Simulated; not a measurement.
# Ca2Sb2Cu2, PBE: a self-consistent calculation at fixed positions

Program: an electronic-structure code (development build), plane waves with its own PAW datasets. The cell is strained, with displaced atoms. It was generated, and needn't be a real material.

## Input

Lengths are in Å, energies in eV and positions fractional. Keys for the starting density, mixing and convergence are left out.

```yaml
crystal:
  lattice:
    - [4.309218, -0.024117, 0.011061]
    - [-2.175495, 3.752787, -0.011993]
    - [0.020243, -0.013658, 7.857935]
  atoms:
    - { symbol: Ca, position: [0.020833, 0.006417, 0.989969] }
    - { symbol: Ca, position: [0.998838, 0.014563, 0.483891] }
    - { symbol: Sb, position: [0.3258, 0.660367, 0.750259] }
    - { symbol: Sb, position: [0.647092, 0.314365, 0.233368] }
    - { symbol: Cu, position: [0.333565, 0.67644, 0.262401] }
    - { symbol: Cu, position: [0.694097, 0.326065, 0.750688] }
kpoints:
  mp_grid: { grid: [5, 5, 3], shift: [0.0, 0.5, 0.5] }
magnetization:
  spin_polarized: false
scf:
  occupations: { method: fermi_dirac }
  lower_state_search: "off"
hamiltonian:
  pseudopotentials: { kind: paw }
  xc: pbe
basis:
  ecutwfc: 420
```

## Result

- Free energy: -29856.5080 eV per cell, -4976.0847 eV per atom (its zero depends on the PAW datasets)
- Energy extrapolated to zero smearing: -29856.4982 eV per cell
- Valence electrons: 88
- k-points at the start of the run: 38
- Spin: not polarised

Electrons near each atom are the smooth valence density's integral over a sphere (radii in Å: Ca 1.40, Sb 1.40, Cu 1.40). The spheres may overlap, only waves up to 11 Å⁻¹ are summed, and the values aren't ionic charges.

| Atom | Electrons |
|---|---|
| Ca 1 | 8.55 |
| Ca 2 | 8.51 |
| Sb 3 | 13.44 |
| Sb 4 | 13.45 |
| Cu 5 | 18.75 |
| Cu 6 | 18.77 |

Long-wave Fourier components of the smooth valence density, as the integral over the cell of the density times exp(-iG·r), in electrons:

| h k l | d, Å | Re | Im |
|---|---|---|---|
| 0 0 1 | 7.858 | 0.15 | -0.20 |
| 0 0 2 | 3.929 | -40.0 | 2.69 |
| 1 -1 0 | 3.752 | -16.9 | 1.54 |
| 0 1 0 | 3.740 | -11.0 | -1.55 |
| 1 0 0 | 3.716 | -11.4 | -0.60 |
| 1 -1 1 | 3.394 | 7.32 | -5.40 |
| 0 1 -1 | 3.382 | -9.85 | 0.12 |
| 1 -1 -1 | 3.378 | -7.09 | -0.80 |
| 0 1 1 | 3.373 | 10.1 | -3.62 |
| 1 0 1 | 3.363 | -11.2 | 4.58 |
| 1 0 -1 | 3.356 | 11.0 | -2.48 |
| 1 -1 2 | 2.722 | 31.9 | -0.05 |
| 0 1 -2 | 2.714 | 33.3 | -1.49 |
| 1 -1 -2 | 2.705 | 38.2 | -2.50 |

This state isn't known to be the ground state.
